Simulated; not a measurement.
# Si6Al2C4, a composed functional: a self-consistent calculation at fixed positions

Program: an electronic-structure code (development build), plane waves with its own PAW datasets. The cell is a known structure type with other elements put in, then strained and with its atoms displaced. It was generated, and needn't be a real material.

## Input

Lengths are in Å, energies in eV and positions fractional. Keys for the starting density, mixing and convergence are left out.

```yaml
crystal:
  lattice:
    - [1.523173, 2.613992, 0.003971]
    - [-1.498877, 2.599965, 0.01036]
    - [-0.039566, 0.051237, 18.704314]
  atoms:
    - { symbol: Si, position: [0.407897, 0.291458, 0.135875] }
    - { symbol: Si, position: [0.641451, 0.687783, 0.640705] }
    - { symbol: Si, position: [0.303499, 0.394375, 0.363345] }
    - { symbol: Si, position: [0.73995, 0.750243, 0.865723] }
    - { symbol: Si, position: [0.970859, 0.111618, 0.481859] }
    - { symbol: Si, position: [0.984024, 0.95154, 0.990021] }
    - { symbol: Al, position: [0.014788, 0.929795, 0.755451] }
    - { symbol: Al, position: [0.009655, 0.019892, 0.233012] }
    - { symbol: C, position: [0.715577, 0.680924, 0.075691] }
    - { symbol: C, position: [0.278477, 0.388396, 0.567322] }
    - { symbol: C, position: [0.693619, 0.633167, 0.429197] }
    - { symbol: C, position: [0.354406, 0.281613, 0.935264] }
kpoints:
  mp_grid: { grid: [7, 7, 1], shift: [0.0, 0.0, 0.0] }
magnetization:
  spin_polarized: false
scf:
  occupations: { method: methfessel_paxton, width: 0.0132 }
  lower_state_search: "off"
hamiltonian:
  pseudopotentials: { kind: paw }
  xc: { exchange: r2scan, correlation: pbe }
basis:
  ecutwfc: 500
```

## Result

- Free energy: -5911.7420 eV per cell, -492.6452 eV per atom (its zero depends on the PAW datasets)
- Energy extrapolated to zero smearing: -5911.7419 eV per cell
- Valence electrons: 46
- k-points at the start of the run: 25
- Spin: not polarised

Electrons near each atom are the smooth valence density's integral over a sphere (radii in Å: Si 1.40, Al 1.40, C 1.06). The spheres may overlap, only waves up to 11 Å⁻¹ are summed, and the values aren't ionic charges.

| Atom | Electrons |
|---|---|
| Si 1 | 3.85 |
| Si 2 | 3.31 |
| Si 3 | 3.49 |
| Si 4 | 3.67 |
| Si 5 | 4.09 |
| Si 6 | 3.84 |
| Al 7 | 2.14 |
| Al 8 | 2.17 |
| C 9 | 3.85 |
| C 10 | 3.62 |
| C 11 | 4.25 |
| C 12 | 4.11 |

Long-wave Fourier components of the smooth valence density, as its integral over the cell times exp(-iG·r), in electrons:

| h k l | d, Å | Re | Im |
|---|---|---|---|
| 0 0 1 | 18.704 | 0.53 | -0.47 |
| 0 0 2 | 9.352 | 9.44 | 0.59 |
| 0 0 3 | 6.235 | -0.74 | -0.89 |
| 0 0 4 | 4.676 | -4.01 | 2.28 |
| 0 0 5 | 3.741 | 0.36 | 0.50 |
| 0 0 6 | 3.117 | -5.45 | 1.44 |
| 0 0 7 | 2.672 | 0.02 | 1.17 |
| 1 0 0 | 2.625 | -2.32 | 0.74 |
| 1 1 0 | 2.607 | -4.81 | 0.77 |
| 0 1 0 | 2.604 | -3.63 | 0.12 |
| 1 0 -1 | 2.600 | -2.29 | 0.33 |
| 1 0 1 | 2.599 | 1.14 | 0.50 |
| 1 1 1 | 2.584 | -2.64 | 1.17 |
| 0 1 1 | 2.581 | 3.08 | 0.51 |

This state isn't known to be the ground state.
